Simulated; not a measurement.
# B2O6Li2Cd2, a composed functional: a self-consistent calculation at fixed positions

Program: an electronic-structure code (development build), plane waves with its own PAW datasets. The cell is strained, with displaced atoms. It was generated, and needn't be a real material.

## Input

Lengths are in Å, energies in eV and positions fractional. Keys for the starting density, mixing and convergence are left out.

```yaml
crystal:
  lattice:
    - [2.133359, 3.936335, 2.651039]
    - [6.274702, 0.06082, 0.126269]
    - [-0.14105, 0.33627, -5.544266]
  atoms:
    - { symbol: B, position: [0.183942, 0.724623, 0.926912] }
    - { symbol: B, position: [0.797626, 0.266402, 0.071621] }
    - { symbol: O, position: [0.351163, 0.822173, 0.836406] }
    - { symbol: O, position: [0.608436, 0.194777, 0.151115] }
    - { symbol: O, position: [0.28864, 0.679557, 0.224457] }
    - { symbol: O, position: [0.733417, 0.311479, 0.773414] }
    - { symbol: Li, position: [0.439478, 0.331999, 0.36429] }
    - { symbol: Li, position: [0.559546, 0.65602, 0.611433] }
    - { symbol: Cd, position: [0.164346, 0.22797, 0.749953] }
    - { symbol: Cd, position: [0.854876, 0.77569, 0.276416] }
    - { symbol: O, position: [0.022759, 0.321745, 0.274983] }
    - { symbol: O, position: [0.959601, 0.683559, 0.702404] }
kpoints:
  mp_grid: { grid: [5, 3, 4], shift: [0.0, 0.0, 0.5] }
magnetization:
  spin_polarized: false
scf:
  occupations: { method: fermi_dirac }
  lower_state_search: "off"
hamiltonian:
  pseudopotentials: { kind: paw }
  xc: { exchange: rpbe, correlation: lda }
basis:
  ecutwfc: 420
```

## Result

- Free energy: -20843.6947 eV per cell, -1736.9746 eV per atom (its zero depends on the PAW datasets)
- Energy extrapolated to zero smearing: -20843.6947 eV per cell
- Valence electrons: 88
- k-points at the start of the run: 30
- Spin: not polarised

Electrons near each atom are the smooth valence density's integral over a sphere (radii in Å: B 1.15, O 0.95, Li 1.40, Cd 1.40). The spheres may overlap, only waves up to 11 Å⁻¹ are summed, and the values aren't ionic charges.

| Atom | Electrons |
|---|---|
| B 1 | 4.57 |
| B 2 | 4.50 |
| O 3 | 5.77 |
| O 4 | 5.83 |
| O 5 | 5.82 |
| O 6 | 5.79 |
| Li 7 | 3.81 |
| Li 8 | 3.59 |
| Cd 9 | 18.67 |
| Cd 10 | 18.59 |
| O 11 | 5.88 |
| O 12 | 5.91 |

Long-wave Fourier components of the smooth valence density, as its integral over the cell times exp(-iG·r), in electrons:

| h k l | d, Å | Re | Im |
|---|---|---|---|
| 0 1 0 | 5.562 | -2.86 | -0.48 |
| 0 0 1 | 4.799 | 2.70 | 0.11 |
| 1 1 0 | 4.386 | -11.4 | 1.57 |
| 1 0 -1 | 4.369 | -25.0 | -2.64 |
| 1 1 -1 | 4.127 | -16.8 | -0.33 |
| 1 0 0 | 4.067 | 16.1 | -1.25 |
| 0 1 1 | 4.051 | 22.4 | -3.07 |
| 0 1 -1 | 3.323 | -14.2 | -4.07 |
| 1 2 0 | 3.041 | -20.5 | 2.01 |
| 1 -1 -1 | 3.005 | -9.57 | 0.68 |
| 0 2 0 | 2.781 | -45.6 | 0.84 |
| 1 2 -1 | 2.777 | 7.76 | 0.30 |
| 1 0 -2 | 2.761 | -20.7 | -0.75 |
| 1 1 1 | 2.751 | 27.7 | -2.37 |

This state isn't known to be the ground state.
